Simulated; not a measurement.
# Cu4O6Zn4, PBE +U: a self-consistent calculation at fixed positions

Program: an electronic-structure code (development build), plane waves with its own PAW datasets. The cell is a known structure type with other elements put in, at an estimated volume. It was generated, and needn't be a real material.

## Input

Lengths are in Å, energies in eV and positions fractional. Keys for the starting density, mixing and convergence are left out.

```yaml
crystal:
  lattice:
    - [0.0, 5.65766616, 0.0]
    - [5.65766616, 0.0, 0.0]
    - [2.82883308, 2.82883308, -5.13637724]
  atoms:
    - { symbol: Cu, position: [0.5, 0.5, 0.0], spin: 1.0 }
    - { symbol: Cu, position: [0.5, 0.0, 0.5], spin: 1.0 }
    - { symbol: Cu, position: [0.0, 0.5, 0.0], spin: -1.0 }
    - { symbol: Cu, position: [0.5, 0.5, 0.5], spin: -1.0 }
    - { symbol: O, position: [0.394, 0.144, 0.712] }
    - { symbol: O, position: [0.144, 0.394, 0.212] }
    - { symbol: O, position: [0.606, 0.856, 0.288] }
    - { symbol: O, position: [0.856, 0.606, 0.788] }
    - { symbol: Zn, position: [0.0, 0.0, 0.0] }
    - { symbol: Zn, position: [0.0, 0.5, 0.5] }
    - { symbol: Zn, position: [0.5, 0.0, 0.0] }
    - { symbol: Zn, position: [0.0, 0.0, 0.5] }
    - { symbol: O, position: [0.625, 0.375, 0.25] }
    - { symbol: O, position: [0.375, 0.625, 0.75] }
kpoints:
  mp_grid: { grid: [4, 4, 4], shift: [0.0, 0.0, 0.0] }
magnetization:
  spin_polarized: true
scf:
  occupations: { method: methfessel_paxton, width: 0.0532 }
hamiltonian:
  pseudopotentials: { kind: paw }
  xc: pbe
  hubbard:
    projectors: all-electron-ortho-atomic
    sites: [{ species: Cu, l: d, u: 3.59, j: 0.81 }]
basis:
  ecutwfc: 420
```

## Result

- Free energy: -43168.5503 eV per cell, -3083.4679 eV per atom (its zero depends on the PAW datasets)
- Energy extrapolated to zero smearing: -43168.5503 eV per cell
- Valence electrons: 160
- k-points at the start of the run: 24
- Spin: collinear
- Total spin moment of the cell: about 0.0 μB

Electrons near each atom are the smooth valence density's integral over a sphere (radii in Å: Cu 1.40, O 0.95, Zn 1.40). The spheres may overlap, only waves up to 11 Å⁻¹ are summed, and the values aren't ionic charges. The spin moments are the program's own, from other spheres that don't overlap.

| Atom | Electrons | Spin moment, μB |
|---|---|---|
| Cu 1 | 19.86 | 0.35 |
| Cu 2 | 19.86 | 0.35 |
| Cu 3 | 19.86 | -0.35 |
| Cu 4 | 19.86 | -0.35 |
| O 5 | 5.76 | 0.00 |
| O 6 | 5.76 | 0.00 |
| O 7 | 5.76 | 0.00 |
| O 8 | 5.76 | 0.00 |
| Zn 9 | 11.14 | 0.00 |
| Zn 10 | 11.14 | 0.00 |
| Zn 11 | 11.14 | 0.00 |
| Zn 12 | 11.14 | 0.00 |
| O 13 | 5.71 | 0.00 |
| O 14 | 5.71 | 0.00 |

Long-wave Fourier components of the smooth valence density, as its integral over the cell times exp(-iG·r), in electrons:

| h k l | d, Å | Re | Im |
|---|---|---|---|
| 0 1 0 | 4.956 | -22.8 | 0.00 |
| 0 1 1 | 4.956 | -22.8 | 0.00 |
| 1 0 0 | 4.956 | -22.8 | 0.00 |
| 1 0 1 | 4.956 | 22.8 | 0.00 |
| 1 1 0 | 3.156 | -8.52 | 0.00 |
| 1 1 2 | 3.156 | 8.52 | 0.00 |
| 1 -1 1 | 3.156 | 8.53 | 0.00 |
| 1 -1 -1 | 3.156 | -8.53 | 0.00 |
| 0 1 2 | 2.929 | -10.3 | 0.00 |
| 0 1 -1 | 2.929 | -10.3 | 0.00 |
| 1 0 2 | 2.929 | -10.3 | 0.00 |
| 1 0 -1 | 2.929 | 10.3 | 0.00 |
| 0 2 1 | 2.829 | 25.8 | 0.00 |
| 2 0 1 | 2.829 | -25.8 | 0.00 |

This state isn't known to be the ground state.
